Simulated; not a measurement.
# Ag2O2, PBEsol: a self-consistent calculation at fixed positions

Program: an electronic-structure code (development build), plane waves with its own PAW datasets. The cell is a known structure type with other elements put in, at an estimated volume. It was generated, and needn't be a real material.

## Input

Lengths are in Å, energies in eV and positions fractional. Keys for the starting density, mixing and convergence are left out.

```yaml
crystal:
  lattice:
    - [2.574619, 1.890994, 0.0]
    - [2.574619, -1.890994, 0.0]
    - [0.93468, 0.0, -5.567505]
  atoms:
    - { symbol: Ag, position: [0.5, 0.0, 0.0] }
    - { symbol: Ag, position: [0.0, 0.5, 0.5] }
    - { symbol: O, position: [0.42, 0.58, 0.75] }
    - { symbol: O, position: [0.58, 0.42, 0.25] }
kpoints:
  mp_grid: { grid: [6, 6, 3], shift: [0.5, 0.5, 0.0] }
magnetization:
  spin_polarized: false
scf:
  occupations: { method: fermi_dirac, width: 0.1049 }
  lower_state_search: "off"
hamiltonian:
  pseudopotentials: { kind: paw }
  xc: pbesol
basis:
  ecutwfc: 420
```

## Result

- Free energy: -16161.4755 eV per cell, -4040.3689 eV per atom (its zero depends on the PAW datasets)
- Energy extrapolated to zero smearing: -16161.4407 eV per cell
- Valence electrons: 50
- k-points at the start of the run: 33
- Spin: not polarised

Electrons near each atom are the smooth valence density's integral over a sphere (radii in Å: Ag 1.40, O 0.95). The spheres may overlap, only waves up to 11 Å⁻¹ are summed, and the values aren't ionic charges.

| Atom | Electrons |
|---|---|
| Ag 1 | 18.12 |
| Ag 2 | 18.12 |
| O 3 | 5.52 |
| O 4 | 5.52 |

Long-wave Fourier components of the smooth valence density, as its integral over the cell times exp(-iG·r), in electrons:

| h k l | d, Å | Re | Im |
|---|---|---|---|
| 0 1 0 | 3.033 | -7.68 | 0.00 |
| 1 0 0 | 3.033 | -7.68 | 0.00 |
| 0 0 2 | 2.784 | 15.4 | 0.00 |
| 0 1 1 | 2.782 | 19.7 | 0.00 |
| 1 0 1 | 2.782 | -19.7 | 0.00 |
| 0 1 -1 | 2.559 | 25.9 | 0.00 |
| 1 0 -1 | 2.559 | -25.9 | 0.00 |
| 1 1 0 | 2.539 | -14.2 | 0.00 |
| 0 1 2 | 2.160 | 5.70 | 0.00 |
| 1 0 2 | 2.160 | 5.70 | 0.00 |
| 1 1 2 | 2.053 | -23.5 | 0.00 |
| 0 1 -2 | 1.957 | 5.06 | 0.00 |
| 1 0 -2 | 1.957 | 5.06 | 0.00 |
| 1 -1 0 | 1.891 | -12.6 | 0.00 |

This state isn't known to be the ground state.
